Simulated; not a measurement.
# Cu2O2, PBE0: a self-consistent calculation at fixed positions

Program: an electronic-structure code (development build), plane waves with its own PAW datasets. The cell matches entry 9015887 of the Crystallography Open Database, at 1.029 times its volume per atom.

## Input

Lengths are in Å, energies in eV and positions fractional. Keys for the starting density, mixing and convergence are left out.

```yaml
crystal:
  lattice:
    - [2.364544, 1.753455, 0.0]
    - [2.364544, -1.753455, 0.0]
    - [0.785001, 0.0, -5.112098]
  atoms:
    - { symbol: Cu, position: [0.5, 0.0, 0.0], spin: 1.0 }
    - { symbol: Cu, position: [0.0, 0.5, 0.5], spin: -1.0 }
    - { symbol: O, position: [0.4721, 0.5279, 0.75] }
    - { symbol: O, position: [0.5279, 0.4721, 0.25] }
kpoints:
  mp_grid: { grid: [6, 6, 4], shift: [0, 0, 0] }
magnetization:
  spin_polarized: true
scf:
  occupations: { method: fermi_dirac }
hamiltonian:
  pseudopotentials: { kind: paw }
  xc: pbe0
basis:
  ecutwfc: 420
```

## Result

- Free energy: -14380.7735 eV per cell, -3595.1934 eV per atom (its zero depends on the PAW datasets)
- Energy extrapolated to zero smearing: -14380.7735 eV per cell
- Valence electrons: 50
- k-points at the start of the run: 76
- Spin: collinear
- Total spin moment of the cell: about 0.0 μB

Electrons near each atom are the smooth valence density's integral over a sphere (radii in Å: Cu 1.40, O 0.95). The spheres may overlap, only waves up to 11 Å⁻¹ are summed, and the values aren't ionic charges. The spin moments are the program's own, from other spheres that don't overlap.

| Atom | Electrons | Spin moment, μB |
|---|---|---|
| Cu 1 | 18.99 | -0.69 |
| Cu 2 | 18.99 | 0.69 |
| O 3 | 5.75 | 0.00 |
| O 4 | 5.75 | 0.00 |

Long-wave Fourier components of the smooth valence density, as its integral over the cell times exp(-iG·r), in electrons:

| h k l | d, Å | Re | Im |
|---|---|---|---|
| 0 1 0 | 2.805 | -8.44 | 0.00 |
| 1 0 0 | 2.805 | -8.44 | 0.00 |
| 0 1 1 | 2.560 | 25.3 | 0.00 |
| 1 0 1 | 2.560 | -25.3 | 0.00 |
| 0 0 2 | 2.556 | 18.7 | 0.00 |
| 0 1 -1 | 2.370 | 26.9 | 0.00 |
| 1 0 -1 | 2.370 | -26.9 | 0.00 |
| 1 1 0 | 2.337 | -18.0 | 0.00 |
| 0 1 2 | 1.981 | 5.88 | 0.00 |
| 1 0 2 | 1.981 | 5.88 | 0.00 |
| 1 1 2 | 1.872 | -27.1 | 0.00 |
| 0 1 -2 | 1.809 | 5.13 | 0.00 |
| 1 0 -2 | 1.809 | 5.13 | 0.00 |
| 1 -1 0 | 1.754 | -15.8 | 0.00 |

This state isn't known to be the ground state.
